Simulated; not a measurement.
# Co2Se2, PBE +U: a self-consistent calculation at fixed positions

Program: an electronic-structure code (development build), plane waves with its own PAW datasets. The cell is a known structure type with other elements put in, at an estimated volume. It was generated, and needn't be a real material.

## Input

Lengths are in Å, energies in eV and positions fractional. Keys for the starting density, mixing and convergence are left out.

```yaml
crystal:
  lattice:
    - [5.22874738, 2.61437369, 2.61437369]
    - [2.61437369, 5.22874738, 2.61437369]
    - [2.61437369, 2.61437369, 5.22874738]
  atoms:
    - { symbol: Co, position: [0.0, 0.0, 0.0], spin: 3.0 }
    - { symbol: Co, position: [0.5, 0.5, 0.5], spin: -3.0 }
    - { symbol: Se, position: [0.25, 0.25, 0.25] }
    - { symbol: Se, position: [0.75, 0.75, 0.75] }
kpoints:
  mp_grid: { grid: [6, 6, 6], shift: [0.5, 0.5, 0.5] }
magnetization:
  spin_polarized: true
scf:
  occupations: { method: fermi_dirac }
hamiltonian:
  pseudopotentials: { kind: paw }
  xc: pbe
  hubbard:
    projectors: all-electron-ortho-atomic
    sites: [{ species: Co, l: d, u_eff: 6.98 }]
basis:
  ecutwfc: 420
```

## Result

- Free energy: -21186.2303 eV per cell, -5296.5576 eV per atom (its zero depends on the PAW datasets)
- Energy extrapolated to zero smearing: -21186.2301 eV per cell
- Valence electrons: 66
- k-points at the start of the run: 108 (the crystal's symmetry wasn't imposed)
- Spin: collinear
- Total spin moment of the cell: about 0.0 μB

Electrons near each atom are the smooth valence density's integral over a sphere (radii in Å: Co 1.39, Se 1.40). The spheres may overlap, only waves up to 11 Å⁻¹ are summed, and the values aren't ionic charges. The spin moments are the program's own, from other spheres that don't overlap.

| Atom | Electrons | Spin moment, μB |
|---|---|---|
| Co 1 | 16.04 | 2.62 |
| Co 2 | 16.04 | -2.62 |
| Se 3 | 15.17 | 0.00 |
| Se 4 | 15.17 | 0.00 |

Long-wave Fourier components of the smooth valence density, as the integral over the cell of the density times exp(-iG·r), in electrons:

| h k l | d, Å | Re | Im |
|---|---|---|---|
| 2 2 2 | 3.019 | 3.02 | 0.00 |
| 0 1 1 | 3.019 | 2.95 | 0.00 |
| 1 0 1 | 3.019 | 2.95 | 0.00 |
| 1 1 0 | 3.019 | 2.95 | 0.00 |
| 1 1 2 | 2.614 | 42.8 | 0.00 |
| 2 1 1 | 2.614 | 42.8 | 0.00 |
| 1 2 1 | 2.614 | 42.8 | 0.00 |
| 1 0 -1 | 1.849 | 32.0 | 0.00 |
| 3 2 3 | 1.849 | 32.3 | 0.00 |
| 0 1 -1 | 1.849 | 32.0 | 0.00 |
| 1 -1 0 | 1.849 | 32.0 | 0.00 |
| 2 3 3 | 1.849 | 32.3 | 0.00 |
| 3 3 2 | 1.849 | 32.3 | 0.00 |
| 3 1 2 | 1.577 | 3.31 | 0.00 |

This state isn't known to be the ground state.
